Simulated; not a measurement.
# Ta2S4Sn2, PBE: a self-consistent calculation at fixed positions

Program: an electronic-structure code (development build), plane waves with its own PAW datasets. The cell is strained, with displaced atoms. It was generated, and needn't be a real material.

## Input

Lengths are in Å, energies in eV and positions fractional. Keys for the starting density, mixing and convergence are left out.

```yaml
crystal:
  lattice:
    - [1.648059, 2.884466, 0.002723]
    - [-1.641356, 2.880597, 0.007205]
    - [-0.02365, 0.03024, 17.322987]
  atoms:
    - { symbol: Ta, position: [0.333035, 0.331302, 0.25059] }
    - { symbol: Ta, position: [0.65902, 0.659631, 0.74699] }
    - { symbol: S, position: [0.003492, 0.989886, 0.159161] }
    - { symbol: S, position: [0.987829, 0.995299, 0.659544] }
    - { symbol: S, position: [0.994733, 0.997781, 0.338132] }
    - { symbol: S, position: [0.004982, 0.99621, 0.839579] }
    - { symbol: Sn, position: [0.000391, 0.002782, 0.998504] }
    - { symbol: Sn, position: [0.986248, 0.017636, 0.501305] }
kpoints:
  mp_grid: { grid: [6, 6, 1], shift: [0.0, 0.5, 0.5] }
magnetization:
  spin_polarized: false
scf:
  occupations: { method: fermi_dirac }
  lower_state_search: "off"
hamiltonian:
  pseudopotentials: { kind: paw }
  xc: pbe
basis:
  ecutwfc: 420
```

## Result

- Free energy: -35527.9231 eV per cell, -4440.9904 eV per atom (its zero depends on the PAW datasets)
- Energy extrapolated to zero smearing: -35527.8755 eV per cell
- Valence electrons: 78
- k-points at the start of the run: 18
- Spin: not polarised

Electrons near each atom are the smooth valence density's integral over a sphere (radii in Å: Ta 1.40, S 1.32, Sn 1.40). The spheres may overlap, only waves up to 11 Å⁻¹ are summed, and the values aren't ionic charges.

| Atom | Electrons |
|---|---|
| Ta 1 | 11.42 |
| Ta 2 | 11.41 |
| S 3 | 5.53 |
| S 4 | 5.61 |
| S 5 | 5.59 |
| S 6 | 5.52 |
| Sn 7 | 12.10 |
| Sn 8 | 12.11 |

Long-wave Fourier components of the smooth valence density, as the integral over the cell of the density times exp(-iG·r), in electrons:

| h k l | d, Å | Re | Im |
|---|---|---|---|
| 0 0 1 | 17.323 | -0.23 | 0.22 |
| 0 0 2 | 8.661 | -7.20 | -0.43 |
| 0 0 3 | 5.774 | 0.72 | 0.72 |
| 0 0 4 | 4.331 | 28.7 | 0.37 |
| 0 0 5 | 3.465 | -1.05 | 0.73 |
| 0 0 6 | 2.887 | 13.0 | -0.18 |
| 1 1 0 | 2.882 | 19.5 | -0.20 |
| 1 0 0 | 2.860 | 18.6 | 0.62 |
| 0 1 0 | 2.854 | 18.7 | -0.86 |
| 1 1 1 | 2.845 | 10.9 | 0.67 |
| 1 1 -1 | 2.842 | -10.7 | -0.72 |
| 1 0 -1 | 2.822 | 10.6 | -0.82 |
| 1 0 1 | 2.821 | -10.3 | -1.10 |
| 0 1 1 | 2.818 | -10.2 | 0.52 |

This state isn't known to be the ground state.
